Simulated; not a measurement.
# O2Sc2S, PBE: a self-consistent calculation at fixed positions

Program: an electronic-structure code (development build), plane waves with its own PAW datasets. The cell is a known structure type with other elements put in, then strained and with its atoms displaced. It was generated, and needn't be a real material.

## Input

Lengths are in Å, energies in eV and positions fractional. Keys for the starting density, mixing and convergence are left out.

```yaml
crystal:
  lattice:
    - [1.786614, 3.088163, 0.015235]
    - [-1.819168, 3.106957, 0.029518]
    - [-0.024653, 0.044596, 6.206945]
  atoms:
    - { symbol: O, position: [0.658842, 0.660122, 0.621329] }
    - { symbol: O, position: [0.327188, 0.32297, 0.377513] }
    - { symbol: Sc, position: [0.668807, 0.664688, 0.296146] }
    - { symbol: Sc, position: [0.345497, 0.32015, 0.713632] }
    - { symbol: S, position: [0.007423, 0.993899, 0.001765] }
kpoints:
  mp_grid: { grid: [6, 6, 3], shift: [0.0, 0.5, 0.5] }
magnetization:
  spin_polarized: false
scf:
  occupations: { method: fermi_dirac, width: 0.067 }
  lower_state_search: "off"
hamiltonian:
  pseudopotentials: { kind: paw }
  xc: pbe
basis:
  ecutwfc: 420
```

## Result

- Free energy: -6318.6477 eV per cell, -1263.7295 eV per atom (its zero depends on the PAW datasets)
- Energy extrapolated to zero smearing: -6318.6477 eV per cell
- Valence electrons: 40
- k-points at the start of the run: 54
- Spin: not polarised

Electrons near each atom are the smooth valence density's integral over a sphere (radii in Å: O 0.95, Sc 1.40, S 1.32). The spheres may overlap, only waves up to 11 Å⁻¹ are summed, and the values aren't ionic charges.

| Atom | Electrons |
|---|---|
| O 1 | 5.76 |
| O 2 | 5.75 |
| Sc 3 | 9.88 |
| Sc 4 | 9.79 |
| S 5 | 5.45 |

Long-wave Fourier components of the smooth valence density, as the integral over the cell of the density times exp(-iG·r), in electrons:

| h k l | d, Å | Re | Im |
|---|---|---|---|
| 0 0 1 | 6.206 | -7.85 | 0.06 |
| 0 1 0 | 3.130 | -7.84 | -0.43 |
| 0 0 2 | 3.103 | -7.94 | 0.64 |
| 1 0 0 | 3.102 | -8.71 | -0.04 |
| 1 1 0 | 3.097 | -8.39 | -0.51 |
| 0 1 1 | 2.811 | 11.8 | 0.14 |
| 1 1 1 | 2.787 | 2.36 | 1.05 |
| 0 1 -1 | 2.779 | 2.03 | -0.16 |
| 1 0 1 | 2.775 | 11.5 | -1.07 |
| 1 0 -1 | 2.774 | 2.60 | 0.37 |
| 1 1 -1 | 2.756 | 11.6 | 0.20 |
| 0 1 2 | 2.219 | 6.84 | 0.38 |
| 1 1 2 | 2.208 | 3.16 | -1.15 |
| 1 0 2 | 2.194 | 7.25 | 0.19 |

This state isn't known to be the ground state.
